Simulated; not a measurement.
# Hf2Br8, PBE with spin-orbit coupling: a self-consistent calculation at fixed positions

Program: an electronic-structure code (development build), plane waves with its own PAW datasets. The cell is a known structure type with other elements put in, at an estimated volume. It was generated, and needn't be a real material.

## Input

Lengths are in Å, energies in eV and positions fractional. Keys for the starting density, mixing and convergence are left out.

```yaml
crystal:
  lattice:
    - [6.719761, 0.0, 0.0]
    - [0.0, 7.834942, 0.0]
    - [-2.149261, 0.0, 6.224249]
  atoms:
    - { symbol: Hf, position: [0.5, 0.33737, 0.25] }
    - { symbol: Hf, position: [0.5, 0.66263, 0.75] }
    - { symbol: Br, position: [0.2742, 0.6063, 0.0029] }
    - { symbol: Br, position: [0.7258, 0.6063, 0.4971] }
    - { symbol: Br, position: [0.7258, 0.3937, 0.9971] }
    - { symbol: Br, position: [0.2742, 0.3937, 0.5029] }
    - { symbol: Br, position: [0.2443, 0.1375, 0.0233] }
    - { symbol: Br, position: [0.7557, 0.1375, 0.4767] }
    - { symbol: Br, position: [0.7557, 0.8625, 0.9767] }
    - { symbol: Br, position: [0.2443, 0.8625, 0.5233] }
kpoints:
  mp_grid: { grid: [3, 3, 3], shift: [0.0, 0.5, 0.0] }
magnetization:
  noncollinear: true
  spin_orbit: true
scf:
  occupations: { method: fermi_dirac, width: 0.0664 }
hamiltonian:
  pseudopotentials: { kind: paw_fr }
  xc: pbe
basis:
  ecutwfc: 420
```

## Result

- Free energy: -53762.2321 eV per cell, -5376.2232 eV per atom (its zero depends on the PAW datasets)
- Energy extrapolated to zero smearing: -53762.2321 eV per cell
- Valence electrons: 108
- k-points at the start of the run: 10
- Spin: spinor wavefunctions, with every site's spin moment under 0.01 μB

Electrons near each atom are the smooth valence density's integral over a sphere (radii in Å: Hf 1.40, Br 1.40). The spheres may overlap, only waves up to 11 Å⁻¹ are summed, and the values aren't ionic charges.

| Atom | Electrons |
|---|---|
| Hf 1 | 23.96 |
| Hf 2 | 23.96 |
| Br 3 | 6.14 |
| Br 4 | 6.14 |
| Br 5 | 6.14 |
| Br 6 | 6.14 |
| Br 7 | 6.14 |
| Br 8 | 6.14 |
| Br 9 | 6.14 |
| Br 10 | 6.14 |

Long-wave Fourier components of the smooth valence density, as the integral over the cell of the density times exp(-iG·r), in electrons:

| h k l | d, Å | Re | Im |
|---|---|---|---|
| 0 1 0 | 7.835 | -28.3 | 0.00 |
| 1 0 0 | 6.352 | -49.0 | 0.00 |
| 1 1 0 | 4.934 | 25.4 | 0.00 |
| 1 -1 0 | 4.934 | 25.4 | 0.00 |
| 0 1 1 | 4.874 | -38.9 | 0.00 |
| 0 1 -1 | 4.874 | 38.9 | 0.00 |
| 1 1 -1 | 4.455 | -38.4 | 0.00 |
| 1 -1 -1 | 4.455 | 38.4 | 0.00 |
| 0 2 0 | 3.917 | -17.1 | 0.00 |
| 1 1 1 | 3.463 | 29.7 | 0.00 |
| 1 -1 1 | 3.463 | -29.7 | 0.00 |
| 1 2 0 | 3.334 | 16.2 | 0.00 |
| 1 -2 0 | 3.334 | 16.2 | 0.00 |
| 0 2 1 | 3.316 | 30.4 | 0.00 |

This state isn't known to be the ground state.
